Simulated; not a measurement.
# Cu2NaEuTe2, r2SCAN: a self-consistent calculation at fixed positions

Program: an electronic-structure code (development build), plane waves with its own PAW datasets. The cell is a crystal's, with a point defect. It was generated, and needn't be a real material.

## Input

Lengths are in Å, energies in eV and positions fractional. Keys for the starting density, mixing and convergence are left out.

```yaml
crystal:
  lattice:
    - [4.633006, 0.006061, 0.007035]
    - [0.006061, 4.633874, 0.001616]
    - [0.011419, 0.002624, 7.528876]
  atoms:
    - { symbol: Cu, position: [0.777892, 0.225087, 0.520317] }
    - { symbol: Cu, position: [0.247315, 0.734145, 0.493925] }
    - { symbol: Na, position: [0.248679, 0.24161, 0.160991] }
    - { symbol: Eu, position: [0.688828, 0.747065, 0.844536] }
    - { symbol: Te, position: [0.232971, 0.273515, 0.725428] }
    - { symbol: Te, position: [0.722865, 0.830156, 0.294727] }
kpoints:
  mp_grid: { grid: [4, 4, 3], shift: [0.0, 0.5, 0.0] }
magnetization:
  spin_polarized: false
scf:
  occupations: { method: gaussian, width: 0.2265 }
  lower_state_search: standard
hamiltonian:
  pseudopotentials: { kind: paw }
  xc: r2scan
basis:
  ecutwfc: 500
```

## Result

- Free energy: -37516.0932 eV per cell, -6252.6822 eV per atom (its zero depends on the PAW datasets)
- Energy extrapolated to zero smearing: -37515.9980 eV per cell
- Valence electrons: 96
- k-points at the start of the run: 24
- Spin: not polarised

Electrons near each atom are the smooth valence density's integral over a sphere (radii in Å: Cu 1.40, Na 1.40, Eu 1.40, Te 1.40). The spheres may overlap, only waves up to 11 Å⁻¹ are summed, and the values aren't ionic charges.

| Atom | Electrons |
|---|---|
| Cu 1 | 18.39 |
| Cu 2 | 18.28 |
| Na 3 | 8.19 |
| Eu 4 | 14.74 |
| Te 5 | 14.18 |
| Te 6 | 14.19 |

Long-wave Fourier components of the smooth valence density, as its integral over the cell times exp(-iG·r), in electrons:

| h k l | d, Å | Re | Im |
|---|---|---|---|
| 0 0 1 | 7.529 | -29.4 | 7.45 |
| 0 1 0 | 4.634 | 5.34 | 3.95 |
| 1 0 0 | 4.633 | -2.36 | 3.94 |
| 1 0 1 | 3.951 | -0.81 | 0.91 |
| 0 1 1 | 3.947 | 5.57 | -5.74 |
| 0 1 -1 | 3.945 | -9.70 | 8.60 |
| 1 0 -1 | 3.940 | -9.46 | 1.51 |
| 0 0 2 | 3.764 | 3.62 | 3.95 |
| 1 1 0 | 3.281 | -5.84 | 0.70 |
| 1 -1 0 | 3.272 | 4.75 | 18.5 |
| 1 1 1 | 3.010 | -28.2 | -5.85 |
| 1 1 -1 | 3.005 | -39.1 | -3.49 |
| 1 -1 1 | 3.003 | 33.0 | -3.55 |
| 1 -1 -1 | 2.999 | 33.8 | -8.74 |

This state isn't known to be the ground state.
